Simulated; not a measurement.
# B4Pd4Ir4, r2SCAN: a self-consistent calculation at fixed positions

Program: an electronic-structure code (development build), plane waves with its own PAW datasets. The cell is strained, with displaced atoms. It was generated, and needn't be a real material.

## Input

Lengths are in Å, energies in eV and positions fractional. Keys for the starting density, mixing and convergence are left out.

```yaml
crystal:
  lattice:
    - [-0.043442, 4.34829, 3.089952]
    - [0.060943, -4.333851, 3.070824]
    - [5.096591, -0.067505, -3.066999]
  atoms:
    - { symbol: B, position: [0.716137, 0.2886, 0.957525] }
    - { symbol: B, position: [0.317672, 0.731134, 0.057463] }
    - { symbol: B, position: [0.518104, 0.652533, 0.518686] }
    - { symbol: B, position: [0.094687, 0.969164, 0.484864] }
    - { symbol: Pd, position: [0.846844, 0.547627, 0.69372] }
    - { symbol: Pd, position: [0.801016, 0.196092, 0.316775] }
    - { symbol: Pd, position: [0.87295, 0.082078, 0.739891] }
    - { symbol: Pd, position: [0.315792, 0.122102, 0.21737] }
    - { symbol: Ir, position: [0.640247, 0.574412, 0.256282] }
    - { symbol: Ir, position: [0.34972, 0.405581, 0.758756] }
    - { symbol: Ir, position: [0.068894, 0.582888, 0.199319] }
    - { symbol: Ir, position: [0.291345, 0.826536, 0.720996] }
kpoints:
  mp_grid: { grid: [4, 4, 4], shift: [0.0, 0.5, 0.0] }
magnetization:
  spin_polarized: false
scf:
  occupations: { method: fermi_dirac, width: 0.1423 }
  lower_state_search: "off"
hamiltonian:
  pseudopotentials: { kind: paw }
  xc: r2scan
basis:
  ecutwfc: 500
```

## Result

- Free energy: -76358.5772 eV per cell, -6363.2148 eV per atom (its zero depends on the PAW datasets)
- Energy extrapolated to zero smearing: -76358.4110 eV per cell
- Valence electrons: 152
- k-points at the start of the run: 32
- Spin: not polarised

Electrons near each atom are the smooth valence density's integral over a sphere (radii in Å: B 1.15, Pd 1.40, Ir 1.40). The spheres may overlap, only waves up to 11 Å⁻¹ are summed, and the values aren't ionic charges.

| Atom | Electrons |
|---|---|
| B 1 | 3.78 |
| B 2 | 3.61 |
| B 3 | 3.56 |
| B 4 | 3.39 |
| Pd 5 | 18.17 |
| Pd 6 | 17.95 |
| Pd 7 | 17.88 |
| Pd 8 | 17.89 |
| Ir 9 | 16.98 |
| Ir 10 | 16.55 |
| Ir 11 | 17.11 |
| Ir 12 | 16.80 |

Long-wave Fourier components of the smooth valence density, as its integral over the cell times exp(-iG·r), in electrons:

| h k l | d, Å | Re | Im |
|---|---|---|---|
| 0 0 1 | 5.104 | -7.52 | 0.99 |
| 0 1 0 | 4.533 | -13.9 | -7.87 |
| 1 0 -1 | 4.532 | -7.88 | -17.9 |
| 1 0 0 | 4.499 | 8.10 | 3.39 |
| 0 1 -1 | 4.468 | 8.04 | -2.45 |
| 1 -1 0 | 4.340 | -9.47 | -9.01 |
| 1 -1 -1 | 3.346 | 11.9 | -6.26 |
| 1 -1 1 | 3.268 | -11.7 | 3.04 |
| 1 1 -1 | 3.080 | -0.97 | -5.95 |
| 0 1 1 | 2.840 | -9.56 | 1.08 |
| 1 0 -2 | 2.832 | 6.92 | 4.50 |
| 1 0 1 | 2.807 | 0.00 | -4.90 |
| 0 1 -2 | 2.792 | -6.36 | 0.28 |
| 1 1 0 | 2.644 | 9.76 | -7.62 |

This state isn't known to be the ground state.
